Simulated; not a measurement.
# Si2Co2Tb, PBE: a self-consistent calculation at fixed positions

Program: an electronic-structure code (development build), plane waves with its own PAW datasets. The cell is a slab in vacuum. It was generated, and needn't be a real material.

## Input

Lengths are in Å, energies in eV and positions fractional. Keys for the starting density, mixing and convergence are left out.

```yaml
crystal:
  lattice:
    - [3.938224, 0.0, 0.0]
    - [-0.016358, -3.946405, 0.0]
    - [0.0, 0.0, 15.285379]
  atoms:
    - { symbol: Si, position: [0.795266, 0.80821, 0.284373] }
    - { symbol: Si, position: [0.812686, 0.808986, 0.124655] }
    - { symbol: Co, position: [0.319179, 0.823907, 0.040655] }
    - { symbol: Co, position: [0.812982, 0.319086, 0.038509] }
    - { symbol: Tb, position: [0.31707, 0.316421, 0.203194] }
kpoints:
  mp_grid: { grid: [5, 5, 1], shift: [0.0, 0.5, 0.0] }
magnetization:
  spin_polarized: false
scf:
  occupations: { method: fermi_dirac }
  lower_state_search: "off"
hamiltonian:
  pseudopotentials: { kind: paw }
  xc: pbe
basis:
  ecutwfc: 420
```

## Result

- Free energy: -21460.8038 eV per cell, -4292.1608 eV per atom (its zero depends on the PAW datasets)
- Energy extrapolated to zero smearing: -21460.3076 eV per cell
- Valence electrons: 61
- k-points at the start of the run: 13
- Spin: not polarised

Electrons near each atom are the smooth valence density's integral over a sphere (radii in Å: Si 1.40, Co 1.39, Tb 1.40). The spheres may overlap, only waves up to 11 Å⁻¹ are summed, and the values aren't ionic charges.

| Atom | Electrons |
|---|---|
| Si 1 | 3.07 |
| Si 2 | 3.66 |
| Co 3 | 16.41 |
| Co 4 | 16.38 |
| Tb 5 | 16.87 |

Long-wave Fourier components of the smooth valence density, as its integral over the cell times exp(-iG·r), in electrons:

| h k l | d, Å | Re | Im |
|---|---|---|---|
| 0 0 1 | 15.285 | 39.8 | -32.4 |
| 0 0 2 | 7.643 | 11.0 | -26.9 |
| 0 0 3 | 5.095 | 9.85 | -10.6 |
| 0 1 0 | 3.946 | -3.86 | -9.25 |
| 1 0 0 | 3.938 | -4.91 | -8.80 |
| 0 0 4 | 3.821 | 19.7 | -12.4 |
| 0 1 1 | 3.821 | -9.84 | 1.02 |
| 0 1 -1 | 3.821 | 7.98 | -6.98 |
| 1 0 1 | 3.814 | -10.8 | 2.01 |
| 1 0 -1 | 3.814 | 7.37 | -7.06 |
| 0 1 2 | 3.506 | -1.41 | 10.4 |
| 0 1 -2 | 3.506 | 9.60 | 5.92 |
| 1 0 2 | 3.501 | -2.26 | 11.7 |
| 1 0 -2 | 3.501 | 9.55 | 5.88 |

This state isn't known to be the ground state.
